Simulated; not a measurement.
# Ga4Y4, r2SCAN: a self-consistent calculation at fixed positions

Program: an electronic-structure code (development build), plane waves with its own PAW datasets. The cell is disordered. It was generated, and needn't be a real material.

## Input

Lengths are in Å, energies in eV and positions fractional. Keys for the starting density, mixing and convergence are left out.

```yaml
crystal:
  lattice:
    - [6.031636, -0.53527, 1.159316]
    - [-0.618593, 5.723108, 1.245846]
    - [0.079318, 0.757684, 5.531986]
  atoms:
    - { symbol: Ga, position: [0.208792, 0.417215, 0.079] }
    - { symbol: Ga, position: [0.880292, 0.643557, 0.456673] }
    - { symbol: Ga, position: [0.765202, 0.025616, 0.27068] }
    - { symbol: Ga, position: [0.499575, 0.674546, 0.67725] }
    - { symbol: "Y", position: [0.344833, 0.837604, 0.197818] }
    - { symbol: "Y", position: [0.983611, 0.192886, 0.733564] }
    - { symbol: "Y", position: [0.516205, 0.239647, 0.573729] }
    - { symbol: "Y", position: [0.819708, 0.597015, 0.98583] }
kpoints:
  mp_grid: { grid: [3, 4, 4], shift: [0.5, 0.0, 0.0] }
magnetization:
  spin_polarized: false
scf:
  occupations: { method: fermi_dirac }
  lower_state_search: "off"
hamiltonian:
  pseudopotentials: { kind: paw }
  xc: r2scan
basis:
  ecutwfc: 500
```

## Result

- Free energy: -30601.3770 eV per cell, -3825.1721 eV per atom (its zero depends on the PAW datasets)
- Energy extrapolated to zero smearing: -30601.2766 eV per cell
- Valence electrons: 96
- k-points at the start of the run: 26
- Spin: not polarised

Electrons near each atom are the smooth valence density's integral over a sphere (radii in Å: Ga 1.40, Y 1.40). The spheres may overlap, only waves up to 11 Å⁻¹ are summed, and the values aren't ionic charges.

| Atom | Electrons |
|---|---|
| Ga 1 | 12.09 |
| Ga 2 | 12.45 |
| Ga 3 | 12.30 |
| Ga 4 | 12.33 |
| Y 5 | 8.85 |
| Y 6 | 8.93 |
| Y 7 | 9.02 |
| Y 8 | 8.98 |

Long-wave Fourier components of the smooth valence density, as its integral over the cell times exp(-iG·r), in electrons:

| h k l | d, Å | Re | Im |
|---|---|---|---|
| 1 0 0 | 5.894 | -0.24 | 10.7 |
| 0 1 0 | 5.392 | -10.1 | 7.39 |
| 0 0 1 | 5.076 | -4.79 | -4.72 |
| 0 1 1 | 4.686 | -1.08 | -13.5 |
| 1 -1 0 | 4.528 | 2.22 | 13.0 |
| 1 0 1 | 4.452 | 7.39 | -19.7 |
| 1 1 1 | 3.737 | 15.0 | 4.90 |
| 1 -1 -1 | 3.602 | -1.96 | 1.31 |
| 1 1 0 | 3.590 | -9.63 | 1.19 |
| 1 0 -1 | 3.435 | 4.86 | -6.60 |
| 1 -1 1 | 3.193 | 0.94 | 20.7 |
| 0 1 -1 | 3.149 | -7.37 | 4.07 |
| 2 0 0 | 2.947 | -2.32 | 14.9 |
| 2 0 1 | 2.891 | -13.4 | 22.0 |

This state isn't known to be the ground state.
